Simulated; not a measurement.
# K2Sb2O6P, PBE: a self-consistent calculation at fixed positions

Program: an electronic-structure code (development build), plane waves with its own PAW datasets. The cell is a crystal's, with a point defect. It was generated, and needn't be a real material.

## Input

Lengths are in Å, energies in eV and positions fractional. Keys for the starting density, mixing and convergence are left out.

```yaml
crystal:
  lattice:
    - [2.046393, -4.837871, 0.010708]
    - [2.041179, -1.968533, -4.56443]
    - [4.754981, 4.918898, 0.049701]
  atoms:
    - { symbol: K, position: [0.7249, 0.645953, 0.077457] }
    - { symbol: K, position: [0.306759, 0.350851, 0.941408] }
    - { symbol: Sb, position: [0.320991, 0.823984, 0.481347] }
    - { symbol: Sb, position: [0.665904, 0.168878, 0.517049] }
    - { symbol: O, position: [0.732518, 0.771159, 0.664444] }
    - { symbol: O, position: [0.14138, 0.082833, 0.65961] }
    - { symbol: O, position: [0.428885, 0.481734, 0.649304] }
    - { symbol: O, position: [0.261537, 0.237072, 0.350273] }
    - { symbol: O, position: [0.868751, 0.893749, 0.353937] }
    - { symbol: O, position: [0.583975, 0.510036, 0.335054] }
    - { symbol: P, position: [0.012724, 0.002433, 0.968386] }
kpoints:
  mp_grid: { grid: [5, 4, 3], shift: [0.0, 0.5, 0.5] }
magnetization:
  spin_polarized: false
scf:
  occupations: { method: fermi_dirac }
  lower_state_search: "off"
hamiltonian:
  pseudopotentials: { kind: paw }
  xc: pbe
basis:
  ecutwfc: 420
```

## Result

- Free energy: -20197.6890 eV per cell, -1836.1535 eV per atom (its zero depends on the PAW datasets)
- Energy extrapolated to zero smearing: -20197.5330 eV per cell
- Valence electrons: 89
- k-points at the start of the run: 30
- Spin: not polarised

Electrons near each atom are the smooth valence density's integral over a sphere (radii in Å: K 1.40, Sb 1.40, O 0.95, P 1.39). The spheres may overlap, only waves up to 11 Å⁻¹ are summed, and the values aren't ionic charges.

| Atom | Electrons |
|---|---|
| K 1 | 8.01 |
| K 2 | 7.96 |
| Sb 3 | 13.99 |
| Sb 4 | 14.09 |
| O 5 | 5.72 |
| O 6 | 5.68 |
| O 7 | 5.81 |
| O 8 | 5.77 |
| O 9 | 5.73 |
| O 10 | 5.69 |
| P 11 | 4.09 |

Long-wave Fourier components of the smooth valence density, as its integral over the cell times exp(-iG·r), in electrons:

| h k l | d, Å | Re | Im |
|---|---|---|---|
| 0 0 1 | 6.130 | -26.6 | 0.07 |
| 0 1 0 | 4.579 | 4.83 | 0.47 |
| 1 0 -1 | 4.456 | 6.90 | 0.33 |
| 1 1 0 | 4.422 | 6.78 | 1.24 |
| 0 1 1 | 4.151 | -10.7 | 1.60 |
| 1 1 -1 | 4.123 | -13.5 | -1.89 |
| 1 0 0 | 4.119 | -13.7 | -0.15 |
| 0 1 -1 | 3.323 | -15.1 | -2.25 |
| 1 0 -2 | 3.244 | -16.2 | -3.22 |
| 1 1 1 | 3.216 | -15.9 | 0.20 |
| 0 0 2 | 3.065 | 15.5 | 0.31 |
| 1 1 -2 | 2.890 | 13.1 | 1.69 |
| 1 0 1 | 2.878 | 12.2 | 0.28 |
| 0 1 2 | 2.867 | 11.0 | 0.08 |

This state isn't known to be the ground state.
